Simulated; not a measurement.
# SiI2, BLYP: a self-consistent calculation at fixed positions

Program: an electronic-structure code (development build), plane waves with its own PAW datasets. The system is an isolated atom, molecule or cluster in a periodic box.

## Input

Lengths are in Å, energies in eV and positions fractional. Keys for the starting density, mixing and convergence are left out.

```yaml
crystal:
  lattice:
    - [14.451099, 0.0, 0.0]
    - [0.0, 12.437997, 0.0]
    - [0.0, 0.0, 13.204632]
  atoms:
    - { symbol: Si, position: [0.50200274, 0.501340357, 0.504960513] }
    - { symbol: I, position: [0.631644099, 0.427974653, 0.596872699] }
    - { symbol: I, position: [0.368355901, 0.572025347, 0.403127301] }
kpoints:
  mp_grid: { grid: [1, 1, 1], shift: [0.0, 0.0, 0.0] }
magnetization:
  spin_polarized: false
scf:
  occupations: { method: fermi_dirac, width: 0.0582 }
  lower_state_search: "off"
hamiltonian:
  pseudopotentials: { kind: paw }
  xc: blyp
basis:
  ecutwfc: 420
```

## Result

- Free energy: -15699.5723 eV per cell, -5233.1908 eV per atom (its zero depends on the PAW datasets)
- Energy extrapolated to zero smearing: -15699.5720 eV per cell
- Valence electrons: 38
- k-points at the start of the run: 1
- Spin: not polarised

Electrons near each atom are the smooth valence density's integral over a sphere (radii in Å: Si 1.40, I 1.40). The spheres may overlap, only waves up to 11 Å⁻¹ are summed, and the values aren't ionic charges.

| Atom | Electrons |
|---|---|
| Si 1 | 2.98 |
| I 2 | 15.13 |
| I 3 | 15.10 |

Long-wave Fourier components of the smooth valence density, as its integral over the cell times exp(-iG·r), in electrons:

| h k l | d, Å | Re | Im |
|---|---|---|---|
| 1 0 0 | 14.451 | -26.1 | 0.00 |
| 0 0 1 | 13.205 | -30.7 | 0.08 |
| 0 1 0 | 12.438 | -33.1 | 0.06 |
| 1 0 1 | 9.748 | 7.63 | -0.10 |
| 1 0 -1 | 9.748 | 34.8 | 0.08 |
| 1 1 0 | 9.427 | 33.2 | -0.05 |
| 1 -1 0 | 9.427 | 12.5 | 0.05 |
| 0 1 1 | 9.054 | 34.8 | -0.13 |
| 0 1 -1 | 9.054 | 18.8 | 0.03 |
| 1 1 1 | 7.672 | -20.3 | 0.14 |
| 1 1 -1 | 7.672 | -33.3 | -0.02 |
| 1 -1 1 | 7.672 | 6.66 | 0.06 |
| 1 -1 -1 | 7.672 | -27.4 | -0.12 |
| 2 0 0 | 7.226 | 0.42 | -0.03 |

This state isn't known to be the ground state.
